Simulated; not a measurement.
# Y2O4Fe2, PBEsol +U with spin-orbit coupling: a self-consistent calculation at fixed positions

Program: an electronic-structure code (development build), plane waves with its own PAW datasets. The cell is a known structure type with other elements put in, at an estimated volume. It was generated, and needn't be a real material.

## Input

Lengths are in Å, energies in eV and positions fractional. Keys for the starting density, mixing and convergence are left out.

```yaml
crystal:
  lattice:
    - [1.758827, 3.046374, 0.0]
    - [-1.758827, 3.046374, 0.0]
    - [0.0, 0.0, 11.335185]
  atoms:
    - { symbol: "Y", position: [0.0, 0.0, 0.0] }
    - { symbol: "Y", position: [0.0, 0.0, 0.5] }
    - { symbol: O, position: [0.3333, 0.3334, 0.0905] }
    - { symbol: O, position: [0.6666, 0.6667, 0.5905] }
    - { symbol: O, position: [0.3333, 0.3334, 0.4095] }
    - { symbol: O, position: [0.6667, 0.6667, 0.9095] }
    - { symbol: Fe, position: [0.3333, 0.3334, 0.25], spin: 4, spin_axis: [0.0, 0.0, 1.0] }
    - { symbol: Fe, position: [0.6666, 0.6667, 0.75], spin: -4, spin_axis: [0.0, 0.0, 1.0] }
kpoints:
  mp_grid: { grid: [6, 6, 2], shift: [0.0, 0.0, 0.0] }
magnetization:
  noncollinear: true
  spin_orbit: true
scf:
  occupations: { method: fermi_dirac, width: 0.0307 }
hamiltonian:
  pseudopotentials: { kind: paw_fr }
  xc: pbesol
  hubbard:
    projectors: all-electron-ortho-atomic
    sites: [{ species: Fe, l: d, u_eff: 5.62 }]
basis:
  ecutwfc: 420
```

## Result

- Free energy: -18737.1608 eV per cell, -2342.1451 eV per atom (its zero depends on the PAW datasets)
- Energy extrapolated to zero smearing: -18737.1607 eV per cell
- Valence electrons: 78
- k-points at the start of the run: 72
- Spin: spinor wavefunctions
- Total spin moment of the cell: about (0.0, 0.0, 0.0) μB

Electrons near each atom are the smooth valence density's integral over a sphere (radii in Å: Y 1.40, O 0.95, Fe 1.40). The spheres may overlap, only waves up to 11 Å⁻¹ are summed, and the values aren't ionic charges. The spin moments are the program's own, under a smooth weight round each atom that overlaps its neighbours', so an atom can show some of a neighbour's spin and they needn't add up to the total.

| Atom | Electrons | Spin moment (x, y, z), μB |
|---|---|---|
| Y 1 | 9.07 | 0.00, 0.00, 0.00 |
| Y 2 | 9.07 | 0.00, 0.00, 0.00 |
| O 3 | 5.77 | 0.00, 0.00, 0.25 |
| O 4 | 5.77 | 0.00, 0.00, -0.25 |
| O 5 | 5.77 | 0.00, 0.00, 0.25 |
| O 6 | 5.77 | 0.00, 0.00, -0.25 |
| Fe 7 | 15.99 | 0.00, 0.00, 2.86 |
| Fe 8 | 15.99 | 0.00, 0.00, -2.86 |

Eigenvalues of the Hubbard occupation matrices (spin and orbital together):

- Fe 7 3d: 0.01 0.05 0.05 0.57 0.84 0.97 0.99 0.99 1.00 1.00
- Fe 8 3d: 0.01 0.05 0.05 0.57 0.84 0.97 0.99 0.99 1.00 1.00

Long-wave Fourier components of the smooth valence density, as its integral over the cell times exp(-iG·r), in electrons:

| h k l | d, Å | Re | Im |
|---|---|---|---|
| 0 0 2 | 5.668 | -2.22 | 0.00 |
| 0 1 0 | 3.046 | -9.85 | 0.01 |
| 1 0 0 | 3.046 | -9.85 | -0.01 |
| 1 1 0 | 3.046 | -9.84 | 0.00 |
| 0 1 1 | 2.942 | -27.7 | 0.01 |
| 0 1 -1 | 2.942 | 27.7 | -0.01 |
| 1 0 1 | 2.942 | -27.7 | -0.01 |
| 1 0 -1 | 2.942 | 27.7 | 0.01 |
| 1 1 1 | 2.942 | 27.7 | 0.00 |
| 1 1 -1 | 2.942 | -27.7 | 0.00 |
| 0 0 4 | 2.834 | 21.1 | 0.00 |
| 0 1 2 | 2.683 | 16.3 | 0.00 |
| 0 1 -2 | 2.683 | 16.3 | 0.00 |
| 1 0 2 | 2.683 | 16.3 | 0.01 |

This state isn't known to be the ground state.
